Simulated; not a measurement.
# O3PbTi, LDA with spin-orbit coupling: a self-consistent calculation at fixed positions

Program: an electronic-structure code (development build), plane waves with its own PAW datasets. The cell is strained, with displaced atoms. It was generated, and needn't be a real material.

## Input

Lengths are in Å, energies in eV and positions fractional. Keys for the starting density, mixing and convergence are left out.

```yaml
crystal:
  lattice:
    - [3.9302417, -0.05148915, 0.05391279]
    - [-0.05148915, 4.08044319, 0.07200508]
    - [0.05710152, 0.07626389, 4.27236305]
  atoms:
    - { symbol: O, position: [0.49378949, 0.00455976, 0.61340449] }
    - { symbol: O, position: [0.99941713, 0.49571926, 0.61587711] }
    - { symbol: O, position: [0.50058959, 0.50037936, 0.13480381] }
    - { symbol: Pb, position: [0.00570358, 0.99832787, 0.9967615] }
    - { symbol: Ti, position: [0.49026078, 0.50278634, 0.526301], spin: 1, spin_axis: [0.01336, 0.01785, 0.99975] }
kpoints:
  mp_grid: { grid: [5, 5, 4], shift: [0.0, 0.5, 0.0] }
magnetization:
  noncollinear: true
  spin_orbit: true
scf:
  occupations: { method: fermi_dirac, width: 0.0286 }
hamiltonian:
  pseudopotentials: { kind: paw_fr }
  xc: lda
basis:
  ecutwfc: 420
```

## Result

- Free energy: -15758.9239 eV per cell, -3151.7848 eV per atom (its zero depends on the PAW datasets)
- Energy extrapolated to zero smearing: -15758.9239 eV per cell
- Valence electrons: 44
- k-points at the start of the run: 100
- Spin: spinor wavefunctions, with every site's spin moment under 0.01 μB

Electrons near each atom are the smooth valence density's integral over a sphere (radii in Å: O 0.95, Pb 1.40, Ti 1.40). The spheres may overlap, only waves up to 11 Å⁻¹ are summed, and the values aren't ionic charges.

| Atom | Electrons |
|---|---|
| O 1 | 5.60 |
| O 2 | 5.63 |
| O 3 | 5.70 |
| Pb 4 | 11.80 |
| Ti 5 | 12.11 |

Long-wave Fourier components of the smooth valence density, as the integral over the cell of the density times exp(-iG·r), in electrons:

| h k l | d, Å | Re | Im |
|---|---|---|---|
| 0 0 1 | 4.269 | -3.45 | 4.63 |
| 0 1 0 | 4.077 | -4.33 | -0.02 |
| 1 0 0 | 3.928 | -4.30 | -1.02 |
| 0 1 1 | 3.003 | 11.7 | 2.44 |
| 1 0 1 | 2.932 | 11.5 | 2.66 |
| 0 1 -1 | 2.897 | 11.0 | -2.06 |
| 1 -1 0 | 2.867 | 9.62 | 0.03 |
| 1 0 -1 | 2.852 | 10.8 | -2.00 |
| 1 1 0 | 2.792 | 9.39 | -0.06 |
| 1 1 1 | 2.386 | 7.94 | -6.97 |
| 1 -1 -1 | 2.386 | 7.87 | 6.07 |
| 1 -1 1 | 2.375 | 7.88 | -7.23 |
| 1 1 -1 | 2.291 | 7.41 | 6.09 |
| 0 0 2 | 2.135 | 10.1 | -11.2 |

This state isn't known to be the ground state.
